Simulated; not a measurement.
# Ge2Ag2La2, r2SCANh: a self-consistent calculation at fixed positions

Program: an electronic-structure code (development build), plane waves with its own PAW datasets. The cell matches entry 1509369 of the Crystallography Open Database, at 1.011 times its volume per atom.

## Input

Lengths are in Å, energies in eV and positions fractional. Keys for the starting density, mixing and convergence are left out.

```yaml
crystal:
  lattice:
    - [2.287745, 3.96249, 0.0]
    - [-2.287745, 3.96249, 0.0]
    - [0.0, 0.0, 7.925983]
  atoms:
    - { symbol: Ge, position: [0.3333, 0.3334, 0.4582] }
    - { symbol: Ge, position: [0.6666, 0.6667, 0.9582] }
    - { symbol: Ag, position: [0.3333, 0.3334, 0.0014] }
    - { symbol: Ag, position: [0.6666, 0.6667, 0.5014] }
    - { symbol: La, position: [0.0, 0.0, 0.25] }
    - { symbol: La, position: [0.0, 0.0, 0.75] }
kpoints:
  mp_grid: { grid: [3, 3, 1], shift: [0, 0, 0] }
magnetization:
  spin_polarized: false
scf:
  occupations: { method: gaussian, width: 0.1262 }
hamiltonian:
  pseudopotentials: { kind: paw }
  xc: r2scanh
basis:
  ecutwfc: 500
```

## Result

The hybrid ran on the mesh above. Its free energy and density were then corrected to a 5×5×3 mesh, by adding the change that an r2SCAN run showed between the two meshes.

- Free energy: -36346.0582 eV per cell, -6057.6764 eV per atom (its zero depends on the PAW datasets)
- Valence electrons: 88
- k-points at the start of the run: 4
- Spin: not polarised

Electrons near each atom are the smooth valence density's integral over a sphere (radii in Å: Ge 1.40, Ag 1.40, La 1.40). The spheres may overlap, only waves up to 11 Å⁻¹ are summed, and the values aren't ionic charges.

| Atom | Electrons |
|---|---|
| Ge 1 | 13.02 |
| Ge 2 | 13.02 |
| Ag 3 | 18.21 |
| Ag 4 | 18.21 |
| La 5 | 8.14 |
| La 6 | 8.14 |

Long-wave Fourier components of the smooth valence density, as the integral over the cell of the density times exp(-iG·r), in electrons:

| h k l | d, Å | Re | Im |
|---|---|---|---|
| 0 0 2 | 3.963 | 37.4 | 10.8 |
| 0 1 0 | 3.962 | -14.5 | 0.01 |
| 1 0 0 | 3.962 | -14.5 | -0.01 |
| 1 1 0 | 3.962 | -14.5 | 0.00 |
| 0 1 1 | 3.544 | -5.07 | -6.56 |
| 0 1 -1 | 3.544 | 5.06 | -6.57 |
| 1 0 1 | 3.544 | -5.06 | -6.57 |
| 1 0 -1 | 3.544 | 5.07 | -6.56 |
| 1 1 1 | 3.544 | 5.07 | 6.56 |
| 1 1 -1 | 3.544 | -5.07 | 6.56 |
| 0 1 2 | 2.802 | -27.0 | -4.47 |
| 0 1 -2 | 2.802 | -26.9 | 4.48 |
| 1 0 2 | 2.802 | -26.9 | -4.48 |
| 1 0 -2 | 2.802 | -27.0 | 4.47 |

This state isn't known to be the ground state.
